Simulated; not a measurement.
# Cs2Ni2Cl6, PBE with spin-orbit coupling: a self-consistent calculation at fixed positions

Program: an electronic-structure code (development build), plane waves with its own PAW datasets. The cell is a known structure type with other elements put in, at an estimated volume. It was generated, and needn't be a real material.

## Input

Lengths are in Å, energies in eV and positions fractional. Keys for the starting density, mixing and convergence are left out.

```yaml
crystal:
  lattice:
    - [7.117537, 0.0, 0.0]
    - [-3.558768, 6.163969, 0.0]
    - [0.0, 0.0, 5.960847]
  atoms:
    - { symbol: Cs, position: [0.3333, 0.6667, 0.75] }
    - { symbol: Cs, position: [0.6666, 0.3333, 0.25] }
    - { symbol: Ni, position: [0.0, 0.0, 0.0] }
    - { symbol: Ni, position: [0.0, 0.0, 0.5] }
    - { symbol: Cl, position: [0.1545, 0.8455, 0.25] }
    - { symbol: Cl, position: [0.309, 0.1545, 0.75] }
    - { symbol: Cl, position: [0.1545, 0.309, 0.25] }
    - { symbol: Cl, position: [0.8455, 0.1545, 0.75] }
    - { symbol: Cl, position: [0.691, 0.8455, 0.25] }
    - { symbol: Cl, position: [0.8455, 0.691, 0.75] }
kpoints:
  mp_grid: { grid: [3, 3, 3], shift: [0.0, 0.0, 0.5] }
magnetization:
  noncollinear: true
  spin_orbit: true
scf:
  occupations: { method: fermi_dirac }
hamiltonian:
  pseudopotentials: { kind: paw_fr }
  xc: pbe
basis:
  ecutwfc: 420
```

## Result

- Free energy: -29518.1517 eV per cell, -2951.8152 eV per atom (its zero depends on the PAW datasets)
- Energy extrapolated to zero smearing: -29517.9418 eV per cell
- Valence electrons: 96
- k-points at the start of the run: 8
- Spin: spinor wavefunctions, with every site's spin moment under 0.01 μB

Electrons near each atom are the smooth valence density's integral over a sphere (radii in Å: Cs 1.40, Ni 1.38, Cl 1.28). The spheres may overlap, only waves up to 11 Å⁻¹ are summed, and the values aren't ionic charges.

| Atom | Electrons |
|---|---|
| Cs 1 | 6.70 |
| Cs 2 | 6.70 |
| Ni 3 | 17.39 |
| Ni 4 | 17.39 |
| Cl 5 | 6.22 |
| Cl 6 | 6.22 |
| Cl 7 | 6.22 |
| Cl 8 | 6.22 |
| Cl 9 | 6.22 |
| Cl 10 | 6.22 |

Long-wave Fourier components of the smooth valence density, as its integral over the cell times exp(-iG·r), in electrons:

| h k l | d, Å | Re | Im |
|---|---|---|---|
| 0 1 0 | 6.164 | 35.7 | 0.00 |
| 1 0 0 | 6.164 | 35.7 | 0.00 |
| 1 -1 0 | 6.164 | 35.7 | 0.00 |
| 0 1 1 | 4.285 | -1.52 | 0.00 |
| 0 1 -1 | 4.285 | 1.52 | 0.00 |
| 1 0 1 | 4.285 | 1.52 | 0.00 |
| 1 0 -1 | 4.285 | -1.52 | 0.00 |
| 1 -1 1 | 4.285 | -1.52 | 0.00 |
| 1 -1 -1 | 4.285 | 1.52 | 0.00 |
| 1 -2 0 | 3.559 | 28.7 | 0.00 |
| 1 1 0 | 3.559 | 28.7 | 0.00 |
| 2 -1 0 | 3.559 | 28.7 | 0.01 |
| 0 2 0 | 3.082 | 13.5 | 0.00 |
| 2 0 0 | 3.082 | 13.5 | 0.00 |

A later search on this cell and these settings reached a state 119 meV per atom lower, so the state above isn't the ground state.
